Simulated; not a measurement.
# Ge8Er4Ir4, r2SCAN: a self-consistent calculation at fixed positions

Program: an electronic-structure code (development build), plane waves with its own PAW datasets. The cell matches entry 1526089 of the Crystallography Open Database, at 0.983 times its volume per atom.

## Input

Lengths are in Å, energies in eV and positions fractional. Keys for the starting density, mixing and convergence are left out.

```yaml
crystal:
  lattice:
    - [0.0, 0.0, 8.802171]
    - [4.181379, 0.0, 0.0]
    - [2.09069, 7.871651, -4.401086]
  atoms:
    - { symbol: Ge, position: [0.588, 0.412, 0.176] }
    - { symbol: Ge, position: [0.412, 0.588, 0.824] }
    - { symbol: Er, position: [0.7171, 0.7829, 0.4342] }
    - { symbol: Er, position: [0.2829, 0.2171, 0.5658] }
    - { symbol: Ge, position: [0.6412, 0.2064, 0.5872] }
    - { symbol: Ge, position: [0.054, 0.7936, 0.4128] }
    - { symbol: Ge, position: [0.3588, 0.7936, 0.4128] }
    - { symbol: Ge, position: [0.946, 0.2064, 0.5872] }
    - { symbol: Ir, position: [0.3905, 0.3566, 0.2868] }
    - { symbol: Ir, position: [0.1037, 0.6434, 0.7132] }
    - { symbol: Ir, position: [0.6095, 0.6434, 0.7132] }
    - { symbol: Ir, position: [0.8963, 0.3566, 0.2868] }
    - { symbol: Ge, position: [0.0707, 0.4293, 0.1414] }
    - { symbol: Ge, position: [0.9293, 0.5707, 0.8586] }
    - { symbol: Er, position: [0.268, 0.0, 0.0] }
    - { symbol: Er, position: [0.732, 0.0, 0.0] }
kpoints:
  mp_grid: { grid: [3, 5, 3], shift: [0.0, 0.5, 0.0] }
magnetization:
  spin_polarized: false
scf:
  occupations: { method: fermi_dirac }
  lower_state_search: standard
hamiltonian:
  pseudopotentials: { kind: paw }
  xc: r2scan
basis:
  ecutwfc: 500
```

## Result

- Free energy: -130616.3508 eV per cell, -8163.5219 eV per atom (its zero depends on the PAW datasets)
- Energy extrapolated to zero smearing: -130615.5893 eV per cell
- Valence electrons: 268
- k-points at the start of the run: 16
- Spin: not polarised

Electrons near each atom are the smooth valence density's integral over a sphere (radii in Å: Ge 1.40, Er 1.40, Ir 1.40). The spheres may overlap, only waves up to 11 Å⁻¹ are summed, and the values aren't ionic charges.

| Atom | Electrons |
|---|---|
| Ge 1 | 13.36 |
| Ge 2 | 13.36 |
| Er 3 | 20.19 |
| Er 4 | 20.19 |
| Ge 5 | 13.42 |
| Ge 6 | 13.42 |
| Ge 7 | 13.42 |
| Ge 8 | 13.42 |
| Ir 9 | 16.36 |
| Ir 10 | 16.36 |
| Ir 11 | 16.36 |
| Ir 12 | 16.36 |
| Ge 13 | 13.34 |
| Ge 14 | 13.34 |
| Er 15 | 19.89 |
| Er 16 | 19.89 |

Long-wave Fourier components of the smooth valence density, as its integral over the cell times exp(-iG·r), in electrons:

| h k l | d, Å | Re | Im |
|---|---|---|---|
| 0 0 1 | 7.872 | -27.5 | 0.00 |
| 1 0 0 | 7.683 | -2.77 | 0.00 |
| 1 0 -1 | 7.683 | -2.77 | 0.00 |
| 1 0 1 | 4.508 | 3.79 | 0.00 |
| 1 0 -2 | 4.508 | 3.79 | 0.00 |
| 2 0 -1 | 4.401 | -21.1 | 0.00 |
| 0 1 0 | 4.041 | -17.5 | 0.00 |
| 0 1 1 | 4.041 | -17.5 | 0.00 |
| 0 0 2 | 3.936 | 14.6 | 0.00 |
| 2 0 0 | 3.841 | -15.7 | 0.00 |
| 2 0 -2 | 3.841 | -15.7 | 0.00 |
| 1 1 0 | 3.777 | -12.7 | 0.00 |
| 1 -1 -1 | 3.777 | -12.7 | 0.00 |
| 1 1 1 | 3.405 | 1.24 | 0.00 |

This state isn't known to be the ground state.
